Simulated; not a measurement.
# Er2Bi4Cu2, PBE: a self-consistent calculation at fixed positions

Program: an electronic-structure code (development build), plane waves with its own PAW datasets. The cell is a known structure type with other elements put in, then strained and with its atoms displaced. It was generated, and needn't be a real material.

## Input

Lengths are in Å, energies in eV and positions fractional. Keys for the starting density, mixing and convergence are left out.

```yaml
crystal:
  lattice:
    - [4.137738, -0.027233, 0.026867]
    - [-0.027233, 4.120951, 0.005555]
    - [0.068137, 0.014089, 10.550635]
  atoms:
    - { symbol: Er, position: [0.240074, 0.182056, 0.229579] }
    - { symbol: Er, position: [0.734909, 0.790887, 0.769281] }
    - { symbol: Bi, position: [0.687856, 0.245754, 0.984233] }
    - { symbol: Bi, position: [0.370229, 0.763477, 0.02095] }
    - { symbol: Bi, position: [0.735665, 0.748163, 0.353536] }
    - { symbol: Bi, position: [0.247959, 0.34167, 0.624235] }
    - { symbol: Cu, position: [0.711858, 0.250356, 0.485849] }
    - { symbol: Cu, position: [0.272745, 0.778944, 0.49786] }
kpoints:
  mp_grid: { grid: [4, 5, 2], shift: [0.5, 0.0, 0.5] }
magnetization:
  spin_polarized: false
scf:
  occupations: { method: fermi_dirac }
  lower_state_search: "off"
hamiltonian:
  pseudopotentials: { kind: paw }
  xc: pbe
basis:
  ecutwfc: 420
```

## Result

- Free energy: -87005.2695 eV per cell, -10875.6587 eV per atom (its zero depends on the PAW datasets)
- Energy extrapolated to zero smearing: -87004.7200 eV per cell
- Valence electrons: 142
- k-points at the start of the run: 20
- Spin: not polarised

Electrons near each atom are the smooth valence density's integral over a sphere (radii in Å: Er 1.40, Bi 1.40, Cu 1.40). The spheres may overlap, only waves up to 11 Å⁻¹ are summed, and the values aren't ionic charges.

| Atom | Electrons |
|---|---|
| Er 1 | 20.11 |
| Er 2 | 20.06 |
| Bi 3 | 13.42 |
| Bi 4 | 13.41 |
| Bi 5 | 13.24 |
| Bi 6 | 13.26 |
| Cu 7 | 18.92 |
| Cu 8 | 19.06 |

Long-wave Fourier components of the smooth valence density, as its integral over the cell times exp(-iG·r), in electrons:

| h k l | d, Å | Re | Im |
|---|---|---|---|
| 0 0 1 | 10.550 | -22.3 | -3.64 |
| 0 0 2 | 5.275 | 17.9 | 2.08 |
| 1 0 0 | 4.137 | -18.7 | 1.63 |
| 0 1 0 | 4.121 | 9.80 | 2.34 |
| 1 0 1 | 3.869 | -22.9 | 2.34 |
| 0 1 1 | 3.842 | -12.6 | -6.49 |
| 1 0 -1 | 3.835 | 14.8 | 4.17 |
| 0 1 -1 | 3.835 | 19.7 | 6.57 |
| 0 0 3 | 3.517 | -9.96 | -2.47 |
| 1 0 2 | 3.276 | -43.9 | -2.41 |
| 0 1 2 | 3.252 | -22.7 | 0.41 |
| 0 1 -2 | 3.243 | 10.0 | -7.23 |
| 1 0 -2 | 3.235 | 15.9 | 0.13 |
| 1 -1 0 | 2.939 | -0.81 | 2.79 |

This state isn't known to be the ground state.
